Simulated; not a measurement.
# FeF6Rb2Na, a composed functional +U: a self-consistent calculation at fixed positions

Program: an electronic-structure code (development build), plane waves with its own PAW datasets. The cell is a slab in vacuum. It was generated, and needn't be a real material.

## Input

Lengths are in Å, energies in eV and positions fractional. Keys for the starting density, mixing and convergence are left out.

```yaml
crystal:
  lattice:
    - [6.097877, 0.0, 0.0]
    - [2.956581, -5.118694, 0.0]
    - [0.0, 0.0, 20.65999625]
  atoms:
    - { symbol: Fe, position: [0.299944, 0.296582, 0.58857689], spin: 4.0 }
    - { symbol: F, position: [0.403958, 0.467674, 0.54565277] }
    - { symbol: F, position: [0.25495, 0.779066, 0.41659682] }
    - { symbol: F, position: [0.79994, 0.801024, 0.41142312] }
    - { symbol: F, position: [0.997102, 0.434941, 0.54559189] }
    - { symbol: F, position: [0.839697, 0.251675, 0.41653285] }
    - { symbol: F, position: [0.459648, 0.949323, 0.54407361] }
    - { symbol: Rb, position: [0.302413, 0.273565, 0.41164508] }
    - { symbol: Rb, position: [0.942911, 0.953278, 0.53813306] }
    - { symbol: Na, position: [0.5843, 0.642252, 0.47522008] }
kpoints:
  mp_grid: { grid: [4, 4, 1], shift: [0.5, 0.5, 0.0] }
magnetization:
  spin_polarized: true
scf:
  occupations: { method: fermi_dirac }
hamiltonian:
  pseudopotentials: { kind: paw }
  xc: { exchange: { pbe: 0.56, slater: 0.44 }, correlation: pbe }
  hubbard:
    projectors: all-electron-ortho-atomic
    sites: [{ species: Fe, l: d, u_eff: 3.38 }]
efield:
  axis: 3
  dipole_correction: true
basis:
  ecutwfc: 420
```

## Result

- Free energy: -17113.5975 eV per cell, -1711.3597 eV per atom (its zero depends on the PAW datasets)
- Energy extrapolated to zero smearing: -17113.5367 eV per cell
- Valence electrons: 85
- k-points at the start of the run: 8
- Spin: collinear
- Total spin moment of the cell: about 3.0 μB

Electrons near each atom are the smooth valence density's integral over a sphere (radii in Å: Fe 1.40, F 0.96, Rb 1.40, Na 1.40). The spheres may overlap, only waves up to 11 Å⁻¹ are summed, and the values aren't ionic charges. The spin moments are the program's own, from other spheres that don't overlap.

| Atom | Electrons | Spin moment, μB |
|---|---|---|
| Fe 1 | 16.25 | 2.94 |
| F 2 | 6.77 | 0.11 |
| F 3 | 6.54 | -0.29 |
| F 4 | 6.51 | -0.35 |
| F 5 | 6.69 | 0.09 |
| F 6 | 6.51 | -0.35 |
| F 7 | 6.66 | 0.06 |
| Rb 8 | 7.44 | 0.00 |
| Rb 9 | 7.44 | 0.00 |
| Na 10 | 8.49 | 0.00 |

Eigenvalues of the Hubbard occupation matrices (spin up; spin down):

- Fe 1 3d: 0.98 0.99 0.99 1.00 1.00; 0.06 0.07 0.11 0.15 0.95

Long-wave Fourier components of the smooth valence density, as its integral over the cell times exp(-iG·r), in electrons:

| h k l | d, Å | Re | Im |
|---|---|---|---|
| 0 0 1 | 20.660 | -76.4 | -0.61 |
| 0 0 2 | 10.330 | 53.6 | -0.19 |
| 0 0 3 | 6.887 | -23.6 | 3.13 |
| 1 0 0 | 5.280 | -6.79 | -13.1 |
| 1 1 0 | 5.197 | -11.1 | 4.46 |
| 0 0 4 | 5.165 | -4.54 | -7.79 |
| 0 1 0 | 5.119 | -6.55 | -7.25 |
| 1 0 1 | 5.116 | 14.5 | 7.99 |
| 1 0 -1 | 5.116 | -1.51 | 13.6 |
| 1 1 1 | 5.040 | 4.46 | -9.87 |
| 1 1 -1 | 5.040 | 13.9 | 4.14 |
| 0 1 1 | 4.968 | 13.9 | 2.37 |
| 0 1 -1 | 4.968 | -1.70 | 8.12 |
| 1 0 2 | 4.702 | -19.4 | -0.31 |

This state isn't known to be the ground state.
